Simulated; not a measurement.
# S4Mn2, a composed functional +U: a self-consistent calculation at fixed positions

Program: an electronic-structure code (development build), plane waves with its own PAW datasets. The cell is a known structure type with other elements put in, at an estimated volume. It was generated, and needn't be a real material.

## Input

Lengths are in Å, energies in eV and positions fractional. Keys for the starting density, mixing and convergence are left out.

```yaml
crystal:
  lattice:
    - [4.934505, -2.862072, 0.0]
    - [1.644835, -2.862072, -14.656712]
    - [3.28967, 0.0, -14.656712]
  atoms:
    - { symbol: S, position: [0.07087, 0.42313, 0.18213] }
    - { symbol: S, position: [0.57087, 0.92313, 0.68213] }
    - { symbol: S, position: [0.17613, 0.31787, 0.07687] }
    - { symbol: S, position: [0.67613, 0.81787, 0.57687] }
    - { symbol: Mn, position: [0.2899, 0.8697, 0.6303], spin: 4.5 }
    - { symbol: Mn, position: [0.7899, 0.3697, 0.1303], spin: 4.5 }
kpoints:
  mp_grid: { grid: [3, 6, 6], shift: [0.5, 0.0, 0.0] }
magnetization:
  spin_polarized: true
scf:
  occupations: { method: fermi_dirac }
hamiltonian:
  pseudopotentials: { kind: paw }
  xc:
    exchange: { pbe: { weight: 1.0, kappa: 0.895, mu: 0.2733 } }
    correlation: pbe
  hubbard:
    projectors: all-electron-ortho-atomic
    sites: [{ species: Mn, l: d, u_eff: 1.13 }]
basis:
  ecutwfc: 420
```

## Result

- Free energy: -11489.9314 eV per cell, -1914.9886 eV per atom (its zero depends on the PAW datasets)
- Energy extrapolated to zero smearing: -11489.8843 eV per cell
- Valence electrons: 54
- k-points at the start of the run: 56 (the crystal's symmetry wasn't imposed)
- Spin: collinear
- Total spin moment of the cell: about 0.0 μB

Electrons near each atom are the smooth valence density's integral over a sphere (radii in Å: S 1.32, Mn 1.40). The spheres may overlap, only waves up to 11 Å⁻¹ are summed, and the values aren't ionic charges. The spin moments are the program's own, from other spheres that don't overlap.

| Atom | Electrons | Spin moment, μB |
|---|---|---|
| S 1 | 5.20 | 0.08 |
| S 2 | 5.20 | -0.08 |
| S 3 | 5.20 | 0.08 |
| S 4 | 5.20 | -0.08 |
| Mn 5 | 14.38 | -3.13 |
| Mn 6 | 14.38 | 3.13 |

Long-wave Fourier components of the smooth valence density, as its integral over the cell times exp(-iG·r), in electrons:

| h k l | d, Å | Re | Im |
|---|---|---|---|
| 0 1 1 | 14.657 | -47.6 | 0.00 |
| 0 2 2 | 7.328 | 32.8 | 0.00 |
| 0 3 3 | 4.886 | -18.5 | 0.00 |
| 0 4 4 | 3.664 | 11.0 | 0.00 |
| 0 5 5 | 2.931 | -10.5 | 0.00 |
| 1 1 0 | 2.862 | 1.23 | -17.3 |
| 1 0 1 | 2.852 | 17.4 | 0.12 |
| 2 1 1 | 2.852 | 17.4 | -0.14 |
| 1 2 1 | 2.809 | -3.36 | 17.0 |
| 1 0 -1 | 2.809 | -3.36 | 17.0 |
| 1 -1 0 | 2.800 | -17.2 | -2.25 |
| 2 0 0 | 2.800 | -17.2 | 2.27 |
| 2 2 2 | 2.800 | -17.2 | 2.27 |
| 1 1 2 | 2.800 | -17.2 | -2.25 |

This state isn't known to be the ground state.
